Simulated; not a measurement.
# PPtGe3, a composed functional: a self-consistent calculation at fixed positions

Program: an electronic-structure code (development build), plane waves with its own PAW datasets. The cell is a known structure type with other elements put in, at an estimated volume. It was generated, and needn't be a real material.

## Input

Lengths are in Å, energies in eV and positions fractional. Keys for the starting density, mixing and convergence are left out.

```yaml
crystal:
  lattice:
    - [0.0, 4.199445, 0.0]
    - [4.199445, 0.0, 0.0]
    - [2.099723, 2.099723, -4.708733]
  atoms:
    - { symbol: P, position: [0.0, 0.0, 0.0] }
    - { symbol: Pt, position: [0.6479, 0.6479, 0.7042] }
    - { symbol: Ge, position: [0.4004, 0.4004, 0.1992] }
    - { symbol: Ge, position: [0.7537, 0.2537, 0.4926] }
    - { symbol: Ge, position: [0.2537, 0.7537, 0.4926] }
kpoints:
  mp_grid: { grid: [3, 3, 3], shift: [0, 0, 0] }
magnetization:
  spin_polarized: false
scf:
  occupations: { method: methfessel_paxton, width: 0.0118 }
hamiltonian:
  pseudopotentials: { kind: paw }
  xc:
    exchange: pbe
    correlation: pbe
    exx: { coeff: 0.41, omega: 0.198 }
basis:
  ecutwfc: 420
```

## Result

The hybrid ran on the mesh above. Its free energy and density were then corrected to a 5×5×4 mesh, by adding the change that a PBE run showed between the two meshes.

- Free energy: -26169.1431 eV per cell, -5233.8286 eV per atom (its zero depends on the PAW datasets)
- Valence electrons: 65
- k-points at the start of the run: 6
- Spin: not polarised

Electrons near each atom are the smooth valence density's integral over a sphere (radii in Å: P 1.39, Pt 1.40, Ge 1.40). The spheres may overlap, only waves up to 11 Å⁻¹ are summed, and the values aren't ionic charges.

| Atom | Electrons |
|---|---|
| P 1 | 4.03 |
| Pt 2 | 17.64 |
| Ge 3 | 13.37 |
| Ge 4 | 13.41 |
| Ge 5 | 13.41 |

Long-wave Fourier components of the smooth valence density, as its integral over the cell times exp(-iG·r), in electrons:

| h k l | d, Å | Re | Im |
|---|---|---|---|
| 0 0 1 | 4.709 | -20.6 | 1.66 |
| 0 1 0 | 3.835 | -14.0 | 4.12 |
| 0 1 1 | 3.835 | -14.0 | -4.12 |
| 1 0 0 | 3.835 | -14.0 | 4.12 |
| 1 0 1 | 3.835 | -14.0 | -4.12 |
| 1 1 1 | 2.970 | 2.86 | 0.00 |
| 1 -1 0 | 2.970 | 2.84 | 0.00 |
| 0 1 2 | 2.514 | 12.1 | 5.14 |
| 0 1 -1 | 2.514 | 12.1 | -5.14 |
| 1 0 2 | 2.514 | 12.1 | 5.14 |
| 1 0 -1 | 2.514 | 12.1 | -5.14 |
| 1 1 0 | 2.512 | 18.3 | -1.24 |
| 1 1 2 | 2.512 | 18.3 | 1.24 |
| 1 -1 1 | 2.512 | 18.3 | 1.24 |

This state isn't known to be the ground state.
